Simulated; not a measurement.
# BaRh2Pb2, LDA: a self-consistent calculation at fixed positions

Program: an electronic-structure code (development build), plane waves with its own PAW datasets. The cell is a known structure type with other elements put in, at an estimated volume. It was generated, and needn't be a real material.

## Input

Lengths are in Å, energies in eV and positions fractional. Keys for the starting density, mixing and convergence are left out.

```yaml
crystal:
  lattice:
    - [4.44076053, 0.0, 0.0]
    - [-2.22037977, 3.8458134, 0.0]
    - [0.0, 0.0, 7.2838187]
  atoms:
    - { symbol: Ba, position: [0.0, 0.0, 0.0] }
    - { symbol: Rh, position: [0.3333, 0.6667, 0.6225] }
    - { symbol: Rh, position: [0.6667, 0.3333, 0.3775] }
    - { symbol: Pb, position: [0.3333, 0.6667, 0.2529] }
    - { symbol: Pb, position: [0.6667, 0.3333, 0.7471] }
kpoints:
  mp_grid: { grid: [5, 5, 3], shift: [0.0, 0.0, 0.5] }
magnetization:
  spin_polarized: false
scf:
  occupations: { method: fermi_dirac }
  lower_state_search: "off"
hamiltonian:
  pseudopotentials: { kind: paw }
  xc: lda
basis:
  ecutwfc: 420
```

## Result

- Free energy: -41541.1077 eV per cell, -8308.2215 eV per atom (its zero depends on the PAW datasets)
- Energy extrapolated to zero smearing: -41541.0709 eV per cell
- Valence electrons: 72
- k-points at the start of the run: 24
- Spin: not polarised

Electrons near each atom are the smooth valence density's integral over a sphere (radii in Å: Ba 1.40, Rh 1.40, Pb 1.40). The spheres may overlap, only waves up to 11 Å⁻¹ are summed, and the values aren't ionic charges.

| Atom | Electrons |
|---|---|
| Ba 1 | 7.52 |
| Rh 2 | 16.15 |
| Rh 3 | 16.15 |
| Pb 4 | 12.31 |
| Pb 5 | 12.31 |

Long-wave Fourier components of the smooth valence density, as its integral over the cell times exp(-iG·r), in electrons:

| h k l | d, Å | Re | Im |
|---|---|---|---|
| 0 0 1 | 7.284 | -14.9 | 0.00 |
| 0 1 0 | 3.846 | -17.0 | 0.00 |
| 1 0 0 | 3.846 | -17.0 | 0.00 |
| 1 -1 0 | 3.846 | -17.0 | 0.00 |
| 0 0 2 | 3.642 | -12.5 | 0.00 |
| 0 1 1 | 3.401 | 13.1 | 0.00 |
| 0 1 -1 | 3.401 | 12.4 | 0.00 |
| 1 0 1 | 3.401 | 12.4 | 0.00 |
| 1 0 -1 | 3.401 | 13.1 | 0.00 |
| 1 -1 1 | 3.401 | 13.1 | 0.00 |
| 1 -1 -1 | 3.401 | 12.4 | 0.00 |
| 0 1 2 | 2.644 | 25.0 | 0.00 |
| 0 1 -2 | 2.644 | -7.27 | 0.00 |
| 1 0 2 | 2.644 | -7.27 | 0.00 |

This state isn't known to be the ground state.
